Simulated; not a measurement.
# Se4Gd2, r2SCAN0: a self-consistent calculation at fixed positions

Program: an electronic-structure code (development build), plane waves with its own PAW datasets. The cell is a known structure type with other elements put in, at an estimated volume. It was generated, and needn't be a real material.

## Input

Lengths are in Å, energies in eV and positions fractional. Keys for the starting density, mixing and convergence are left out.

```yaml
crystal:
  lattice:
    - [4.086825, 0.0, 0.0]
    - [0.0, 4.086825, 0.0]
    - [0.0, 0.0, 8.350253]
  atoms:
    - { symbol: Se, position: [0.0, 0.0, 0.0], spin: 0.0 }
    - { symbol: Se, position: [0.5, 0.5, 0.0], spin: 0.0 }
    - { symbol: Se, position: [0.5, 0.0, 0.63], spin: 0.0 }
    - { symbol: Se, position: [0.0, 0.5, 0.37], spin: 0.0 }
    - { symbol: Gd, position: [0.5, 0.0, 0.27], spin: 7.0 }
    - { symbol: Gd, position: [0.0, 0.5, 0.73], spin: 7.0 }
kpoints:
  mp_grid: { grid: [3, 3, 1], shift: [0, 0, 0] }
magnetization:
  spin_polarized: true
scf:
  occupations: { method: fermi_dirac }
hamiltonian:
  pseudopotentials: { kind: paw }
  xc: r2scan0
basis:
  ecutwfc: 500
```

## Result

The hybrid ran on the mesh above. Its free energy and density were then corrected to a 5×5×2 mesh, by adding the change that an r2SCAN run showed between the two meshes.

- Free energy: -40609.0465 eV per cell, -6768.1744 eV per atom (its zero depends on the PAW datasets)
- Valence electrons: 100
- Spin: collinear
- Total spin moment of the cell: about 13.8 μB

Electrons near each atom are the smooth valence density's integral over a sphere (radii in Å: Se 1.40, Gd 1.40). The spheres may overlap, only waves up to 11 Å⁻¹ are summed, and the values aren't ionic charges. The spin moments are the program's own, from other spheres that don't overlap.

| Atom | Electrons | Spin moment, μB |
|---|---|---|
| Se 1 | 15.01 | -0.13 |
| Se 2 | 15.01 | -0.13 |
| Se 3 | 15.17 | -0.06 |
| Se 4 | 15.17 | -0.06 |
| Gd 5 | 15.55 | 7.04 |
| Gd 6 | 15.55 | 7.04 |

Long-wave Fourier components of the smooth valence density, as its integral over the cell times exp(-iG·r), in electrons:

| h k l | d, Å | Re | Im |
|---|---|---|---|
| 0 0 1 | 8.350 | 5.32 | 0.00 |
| 0 0 2 | 4.175 | -0.95 | 0.00 |
| 0 1 1 | 3.671 | 0.00 | -5.83 |
| 0 1 -1 | 3.671 | 0.00 | 5.83 |
| 1 0 1 | 3.671 | 0.00 | 5.83 |
| 1 0 -1 | 3.671 | 0.00 | -5.83 |
| 0 1 2 | 2.921 | 0.00 | -16.5 |
| 0 1 -2 | 2.921 | 0.00 | 16.5 |
| 1 0 2 | 2.921 | 0.00 | 16.5 |
| 1 0 -2 | 2.921 | 0.00 | -16.5 |
| 1 1 0 | 2.890 | -20.1 | 0.00 |
| 1 -1 0 | 2.890 | -20.2 | 0.00 |
| 0 0 3 | 2.783 | 43.6 | 0.00 |
| 1 1 1 | 2.731 | 36.9 | 0.00 |

This state isn't known to be the ground state.
